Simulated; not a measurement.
# Li2Cu4O12Cl2, PBE: a self-consistent calculation at fixed positions

Program: an electronic-structure code (development build), plane waves with its own PAW datasets. The cell is a known structure type with other elements put in, at an estimated volume. It was generated, and needn't be a real material.

## Input

Lengths are in Å, energies in eV and positions fractional. Keys for the starting density, mixing and convergence are left out.

```yaml
crystal:
  lattice:
    - [2.56461924, 4.4420535, 0.0]
    - [-2.56461823, 4.4420535, 7.19767531]
    - [5.12923747, 0.0, 7.19767531]
  atoms:
    - { symbol: Li, position: [0.0, 0.0, 0.0] }
    - { symbol: Li, position: [0.5, 0.5, 0.5] }
    - { symbol: Cu, position: [0.0, 0.6667, 0.3333] }
    - { symbol: Cu, position: [0.5, 0.1667, 0.8333] }
    - { symbol: Cu, position: [0.0, 0.3333, 0.6667] }
    - { symbol: Cu, position: [0.5, 0.8333, 0.1667] }
    - { symbol: O, position: [0.251375, 0.384775, 0.748625] }
    - { symbol: O, position: [0.751375, 0.884775, 0.248625] }
    - { symbol: O, position: [0.29715, 0.0667, 0.0667] }
    - { symbol: O, position: [0.79715, 0.5667, 0.5667] }
    - { symbol: O, position: [0.251375, 0.748625, 0.384775] }
    - { symbol: O, position: [0.751375, 0.248625, 0.884775] }
    - { symbol: O, position: [0.248625, 0.751375, 0.115225] }
    - { symbol: O, position: [0.748625, 0.251375, 0.615225] }
    - { symbol: O, position: [0.20285, 0.4333, 0.4333] }
    - { symbol: O, position: [0.70285, 0.9333, 0.9333] }
    - { symbol: O, position: [0.248625, 0.115225, 0.751375] }
    - { symbol: O, position: [0.748625, 0.615225, 0.251375] }
    - { symbol: Cl, position: [0.25, 0.75, 0.75] }
    - { symbol: Cl, position: [0.75, 0.25, 0.25] }
kpoints:
  mp_grid: { grid: [4, 3, 3], shift: [0.5, 0.0, 0.0] }
magnetization:
  spin_polarized: true
scf:
  occupations: { method: fermi_dirac, width: 0.0176 }
hamiltonian:
  pseudopotentials: { kind: paw }
  xc: pbe
basis:
  ecutwfc: 420
```

## Result

- Free energy: -35847.6655 eV per cell, -1792.3833 eV per atom (its zero depends on the PAW datasets)
- Energy extrapolated to zero smearing: -35847.6561 eV per cell
- Valence electrons: 168
- k-points at the start of the run: 12
- Spin: collinear
- Total spin moment of the cell: about 4.0 μB

Electrons near each atom are the smooth valence density's integral over a sphere (radii in Å: Li 1.40, Cu 1.40, O 0.95, Cl 1.28). The spheres may overlap, only waves up to 11 Å⁻¹ are summed, and the values aren't ionic charges. The spin moments are the program's own, from other spheres that don't overlap.

| Atom | Electrons | Spin moment, μB |
|---|---|---|
| Li 1 | 3.40 | 0.00 |
| Li 2 | 3.40 | 0.00 |
| Cu 3 | 19.91 | -0.04 |
| Cu 4 | 19.91 | -0.04 |
| Cu 5 | 19.91 | -0.04 |
| Cu 6 | 19.91 | -0.04 |
| O 7 | 5.45 | 0.17 |
| O 8 | 5.45 | 0.17 |
| O 9 | 5.45 | 0.18 |
| O 10 | 5.45 | 0.18 |
| O 11 | 5.45 | 0.17 |
| O 12 | 5.45 | 0.17 |
| O 13 | 5.45 | 0.17 |
| O 14 | 5.45 | 0.17 |
| O 15 | 5.45 | 0.18 |
| O 16 | 5.45 | 0.18 |
| O 17 | 5.45 | 0.17 |
| O 18 | 5.45 | 0.17 |
| Cl 19 | 5.80 | 0.85 |
| Cl 20 | 5.80 | 0.85 |

Long-wave Fourier components of the smooth valence density, as its integral over the cell times exp(-iG·r), in electrons:

| h k l | d, Å | Re | Im |
|---|---|---|---|
| 0 1 1 | 7.198 | 110 | 0.00 |
| 1 0 1 | 4.442 | -24.7 | 0.00 |
| 1 1 0 | 4.442 | -24.7 | 0.00 |
| 0 1 -1 | 4.442 | -24.7 | 0.00 |
| 1 2 1 | 3.780 | -39.7 | 0.00 |
| 1 1 2 | 3.780 | -39.7 | 0.00 |
| 1 0 -1 | 3.780 | -39.7 | 0.00 |
| 1 -1 0 | 3.780 | -39.7 | 0.00 |
| 0 0 2 | 3.780 | -39.7 | 0.00 |
| 0 2 0 | 3.780 | -39.7 | 0.00 |
| 0 2 2 | 3.599 | 67.9 | 0.00 |
| 1 3 2 | 2.796 | -17.2 | 0.00 |
| 1 2 3 | 2.796 | -17.2 | 0.00 |
| 1 -2 -1 | 2.796 | -17.2 | 0.00 |

This state isn't known to be the ground state.
